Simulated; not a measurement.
# Si2Ni2S8, r2SCAN: a self-consistent calculation at fixed positions

Program: an electronic-structure code (development build), plane waves with its own PAW datasets. The cell is a known structure type with other elements put in, at an estimated volume. It was generated, and needn't be a real material.

## Input

Lengths are in Å, energies in eV and positions fractional. Keys for the starting density, mixing and convergence are left out.

```yaml
crystal:
  lattice:
    - [-4.01149936, 4.01149936, 3.62026223]
    - [4.01149936, -4.01149936, 3.62026223]
    - [4.01149936, 4.01149936, -3.62026223]
  atoms:
    - { symbol: Si, position: [0.375, 0.625, 0.75] }
    - { symbol: Si, position: [0.625, 0.375, 0.25] }
    - { symbol: Ni, position: [0.875, 0.125, 0.75] }
    - { symbol: Ni, position: [0.125, 0.875, 0.25] }
    - { symbol: S, position: [0.2627, 0.1964, 0.0663] }
    - { symbol: S, position: [0.1964, 0.6301, 0.9337] }
    - { symbol: S, position: [0.6301, 0.1964, 0.4337] }
    - { symbol: S, position: [0.1964, 0.2627, 0.5663] }
    - { symbol: S, position: [0.7373, 0.8036, 0.9337] }
    - { symbol: S, position: [0.8036, 0.7373, 0.4337] }
    - { symbol: S, position: [0.3699, 0.8036, 0.5663] }
    - { symbol: S, position: [0.8036, 0.3699, 0.0663] }
kpoints:
  mp_grid: { grid: [4, 4, 3], shift: [0.0, 0.0, 0.0] }
magnetization:
  spin_polarized: false
scf:
  occupations: { method: fermi_dirac }
  lower_state_search: "off"
hamiltonian:
  pseudopotentials: { kind: paw }
  xc: r2scan
basis:
  ecutwfc: 500
```

## Result

- Free energy: -20211.6797 eV per cell, -1684.3066 eV per atom (its zero depends on the PAW datasets)
- Energy extrapolated to zero smearing: -20211.4904 eV per cell
- Valence electrons: 92
- k-points at the start of the run: 17
- Spin: not polarised

Electrons near each atom are the smooth valence density's integral over a sphere (radii in Å: Si 1.40, Ni 1.38, S 1.32). The spheres may overlap, only waves up to 11 Å⁻¹ are summed, and the values aren't ionic charges.

| Atom | Electrons |
|---|---|
| Si 1 | 5.20 |
| Si 2 | 5.20 |
| Ni 3 | 17.06 |
| Ni 4 | 17.06 |
| S 5 | 5.41 |
| S 6 | 5.41 |
| S 7 | 5.41 |
| S 8 | 5.41 |
| S 9 | 5.41 |
| S 10 | 5.41 |
| S 11 | 5.41 |
| S 12 | 5.41 |

Long-wave Fourier components of the smooth valence density, as its integral over the cell times exp(-iG·r), in electrons:

| h k l | d, Å | Re | Im |
|---|---|---|---|
| 0 1 0 | 5.375 | 18.2 | 0.00 |
| 0 1 -1 | 5.375 | -18.2 | 0.00 |
| 1 0 0 | 5.375 | 18.2 | 0.00 |
| 1 0 -1 | 5.375 | 18.2 | 0.00 |
| 1 -1 1 | 4.011 | -38.6 | 0.00 |
| 1 -1 -1 | 4.011 | 38.6 | 0.00 |
| 0 1 1 | 3.215 | 10.9 | 0.00 |
| 0 1 -2 | 3.215 | -10.9 | 0.00 |
| 1 0 1 | 3.215 | -10.9 | 0.00 |
| 1 0 -2 | 3.215 | -10.9 | 0.00 |
| 1 -2 0 | 3.215 | -10.9 | 0.00 |
| 1 -2 1 | 3.215 | -10.9 | 0.00 |
| 2 -1 0 | 3.215 | -10.9 | 0.00 |
| 2 -1 -1 | 3.215 | 10.9 | 0.00 |

This state isn't known to be the ground state.
